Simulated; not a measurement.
# BrBAl2Ru2, r2SCAN with spin-orbit coupling: a self-consistent calculation at fixed positions

Program: an electronic-structure code (development build), plane waves with its own PAW datasets. The cell is a known structure type with other elements put in, then strained and with its atoms displaced. It was generated, and needn't be a real material.

## Input

Lengths are in Å, energies in eV and positions fractional. Keys for the starting density, mixing and convergence are left out.

```yaml
crystal:
  lattice:
    - [4.116685, 0.030966, -0.007998]
    - [0.030966, 3.927614, -0.051346]
    - [-0.010754, -0.069038, 5.807689]
  atoms:
    - { symbol: Br, position: [0.955415, 0.009785, 0.495759] }
    - { symbol: B, position: [0.004542, 0.99446, 0.987082] }
    - { symbol: Al, position: [0.52139, 0.499871, 0.250765] }
    - { symbol: Al, position: [0.522416, 0.514394, 0.76224] }
    - { symbol: Ru, position: [0.9816, 0.519017, 0.995598] }
    - { symbol: Ru, position: [0.500176, 0.005883, 0.008639] }
kpoints:
  mp_grid: { grid: [5, 5, 3], shift: [0.0, 0.5, 0.5] }
magnetization:
  noncollinear: true
  spin_orbit: true
scf:
  occupations: { method: gaussian, width: 0.0366 }
hamiltonian:
  pseudopotentials: { kind: paw_fr }
  xc: r2scan
basis:
  ecutwfc: 500
```

## Result

- Free energy: -15793.2012 eV per cell, -2632.2002 eV per atom (its zero depends on the PAW datasets)
- Energy extrapolated to zero smearing: -15793.2003 eV per cell
- Valence electrons: 48
- k-points at the start of the run: 38
- Spin: spinor wavefunctions, with every site's spin moment under 0.01 μB

Electrons near each atom are the smooth valence density's integral over a sphere (radii in Å: Br 1.40, B 1.15, Al 1.40, Ru 1.40). The spheres may overlap, only waves up to 11 Å⁻¹ are summed, and the values aren't ionic charges.

| Atom | Electrons |
|---|---|
| Br 1 | 6.05 |
| B 2 | 3.45 |
| Al 3 | 2.36 |
| Al 4 | 2.43 |
| Ru 5 | 15.88 |
| Ru 6 | 15.79 |

Long-wave Fourier components of the smooth valence density, as its integral over the cell times exp(-iG·r), in electrons:

| h k l | d, Å | Re | Im |
|---|---|---|---|
| 0 0 1 | 5.806 | 24.9 | -0.32 |
| 1 0 0 | 4.116 | 3.72 | 2.94 |
| 0 1 0 | 3.926 | 3.96 | 0.90 |
| 1 0 -1 | 3.364 | -1.98 | -0.62 |
| 1 0 1 | 3.353 | -2.03 | 1.21 |
| 0 1 -1 | 3.291 | -1.81 | 1.98 |
| 0 1 1 | 3.216 | -2.03 | 0.34 |
| 0 0 2 | 2.903 | 21.9 | -0.06 |
| 1 1 0 | 2.863 | -14.1 | 0.79 |
| 1 -1 0 | 2.820 | -13.8 | -1.85 |
| 1 1 -1 | 2.589 | -17.5 | -0.35 |
| 1 -1 1 | 2.552 | -16.8 | -2.79 |
| 1 1 1 | 2.547 | -17.1 | 0.09 |
| 1 -1 -1 | 2.521 | -16.6 | -3.18 |

A later search on this cell and these settings reached a lower state, so the state above isn't the ground state.
